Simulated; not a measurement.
# Cd2Au2Fe4Cs2, PBE: a self-consistent calculation at fixed positions

Program: an electronic-structure code (development build), plane waves with its own PAW datasets. The cell is a known structure type with other elements put in, at an estimated volume. It was generated, and needn't be a real material.

## Input

Lengths are in Å, energies in eV and positions fractional. Keys for the starting density, mixing and convergence are left out.

```yaml
crystal:
  lattice:
    - [6.336508, 0.0, 0.0]
    - [3.168254, -6.764056, 0.0]
    - [0.0, 0.0, -5.810591]
  atoms:
    - { symbol: Cd, position: [0.75, 0.0, 0.5] }
    - { symbol: Cd, position: [0.25, 0.0, 0.5] }
    - { symbol: Au, position: [0.5, 0.0, 0.0] }
    - { symbol: Au, position: [0.0, 0.0, 0.0] }
    - { symbol: Fe, position: [0.6087, 0.7826, 0.7119] }
    - { symbol: Fe, position: [0.8913, 0.2174, 0.7119] }
    - { symbol: Fe, position: [0.3913, 0.2174, 0.2881] }
    - { symbol: Fe, position: [0.1087, 0.7826, 0.2881] }
    - { symbol: Cs, position: [0.25, 0.5, 0.7719] }
    - { symbol: Cs, position: [0.75, 0.5, 0.2281] }
kpoints:
  mp_grid: { grid: [3, 3, 3], shift: [0.0, 0.0, 0.0] }
magnetization:
  spin_polarized: false
scf:
  occupations: { method: fermi_dirac }
  lower_state_search: "off"
hamiltonian:
  pseudopotentials: { kind: paw }
  xc: pbe
basis:
  ecutwfc: 420
```

## Result

- Free energy: -72055.5263 eV per cell, -7205.5526 eV per atom (its zero depends on the PAW datasets)
- Energy extrapolated to zero smearing: -72055.0473 eV per cell
- Valence electrons: 160
- k-points at the start of the run: 8
- Spin: not polarised

Electrons near each atom are the smooth valence density's integral over a sphere (radii in Å: Cd 1.40, Au 1.40, Fe 1.40, Cs 1.40). The spheres may overlap, only waves up to 11 Å⁻¹ are summed, and the values aren't ionic charges.

| Atom | Electrons |
|---|---|
| Cd 1 | 19.02 |
| Cd 2 | 19.02 |
| Au 3 | 18.04 |
| Au 4 | 18.04 |
| Fe 5 | 15.67 |
| Fe 6 | 15.67 |
| Fe 7 | 15.67 |
| Fe 8 | 15.67 |
| Cs 9 | 6.70 |
| Cs 10 | 6.70 |

Long-wave Fourier components of the smooth valence density, as its integral over the cell times exp(-iG·r), in electrons:

| h k l | d, Å | Re | Im |
|---|---|---|---|
| 0 1 0 | 6.764 | 69.1 | 0.00 |
| 0 0 1 | 5.811 | -14.3 | 0.00 |
| 0 1 1 | 4.408 | -6.77 | 0.00 |
| 0 1 -1 | 4.408 | -6.77 | 0.00 |
| 1 0 1 | 4.083 | -22.8 | 0.00 |
| 1 0 -1 | 4.083 | 22.8 | 0.00 |
| 1 1 1 | 4.083 | 22.8 | 0.00 |
| 1 1 -1 | 4.083 | -22.8 | 0.00 |
| 0 2 0 | 3.382 | 17.4 | 0.00 |
| 2 1 0 | 3.168 | 50.3 | 0.00 |
| 1 2 1 | 3.105 | 46.5 | 0.00 |
| 1 2 -1 | 3.105 | -46.5 | 0.00 |
| 1 -1 1 | 3.105 | -46.5 | 0.00 |
| 1 -1 -1 | 3.105 | 46.5 | 0.00 |

This state isn't known to be the ground state.
